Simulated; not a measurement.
# Nb4S4, revPBE: a self-consistent calculation at fixed positions

Program: an electronic-structure code (development build), plane waves with its own PAW datasets. The cell is a known structure type with other elements put in, at an estimated volume. It was generated, and needn't be a real material.

## Input

Lengths are in Å, energies in eV and positions fractional. Keys for the starting density, mixing and convergence are left out.

```yaml
crystal:
  lattice:
    - [-3.53174931, 3.53174931, 3.08257428]
    - [3.53174931, -3.53174931, 3.08257428]
    - [3.53174931, 3.53174931, -3.08257428]
  atoms:
    - { symbol: Nb, position: [0.25, 0.25, 0.0], spin: 1.0 }
    - { symbol: Nb, position: [0.75, 0.75, 0.0], spin: -1.0 }
    - { symbol: Nb, position: [0.75, 0.25, 0.5], spin: 1.0 }
    - { symbol: Nb, position: [0.25, 0.75, 0.5], spin: -1.0 }
    - { symbol: S, position: [0.679, 0.179, 0.858] }
    - { symbol: S, position: [0.179, 0.321, 0.5] }
    - { symbol: S, position: [0.321, 0.821, 0.142] }
    - { symbol: S, position: [0.821, 0.679, 0.5] }
kpoints:
  mp_grid: { grid: [4, 4, 4], shift: [0.0, 0.0, 0.0] }
magnetization:
  spin_polarized: true
scf:
  occupations: { method: fermi_dirac }
hamiltonian:
  pseudopotentials: { kind: paw }
  xc: revpbe
basis:
  ecutwfc: 420
```

## Result

- Free energy: -21848.6953 eV per cell, -2731.0869 eV per atom (its zero depends on the PAW datasets)
- Energy extrapolated to zero smearing: -21848.5374 eV per cell
- Valence electrons: 76
- k-points at the start of the run: 18
- Spin: collinear
- Total spin moment of the cell: about -1.2 μB

Electrons near each atom are the smooth valence density's integral over a sphere (radii in Å: Nb 1.40, S 1.32). The spheres may overlap, only waves up to 11 Å⁻¹ are summed, and the values aren't ionic charges. The spin moments are the program's own, from other spheres that don't overlap.

| Atom | Electrons | Spin moment, μB |
|---|---|---|
| Nb 1 | 10.97 | -0.43 |
| Nb 2 | 10.97 | -0.43 |
| Nb 3 | 11.65 | -0.03 |
| Nb 4 | 11.65 | -0.03 |
| S 5 | 5.51 | 0.00 |
| S 6 | 5.51 | 0.00 |
| S 7 | 5.51 | 0.00 |
| S 8 | 5.51 | 0.00 |

Long-wave Fourier components of the smooth valence density, as the integral over the cell of the density times exp(-iG·r), in electrons:

| h k l | d, Å | Re | Im |
|---|---|---|---|
| 0 0 1 | 4.995 | -3.46 | 0.00 |
| 1 -1 0 | 4.995 | -3.46 | 0.00 |
| 1 -1 1 | 3.532 | 23.6 | 0.00 |
| 1 -1 -1 | 3.532 | 23.6 | 0.00 |
| 1 1 -1 | 3.083 | -16.8 | 0.00 |
| 0 1 1 | 2.811 | 6.59 | 0.00 |
| 0 1 -2 | 2.811 | -6.59 | 0.00 |
| 1 0 1 | 2.811 | -6.59 | 0.00 |
| 1 0 -2 | 2.811 | 6.59 | 0.00 |
| 1 -2 0 | 2.811 | -6.59 | 0.00 |
| 1 -2 1 | 2.811 | 6.59 | 0.00 |
| 2 -1 0 | 2.811 | 6.59 | 0.00 |
| 2 -1 -1 | 2.811 | -6.59 | 0.00 |
| 0 2 -1 | 2.623 | -1.30 | 0.00 |

This state isn't known to be the ground state.
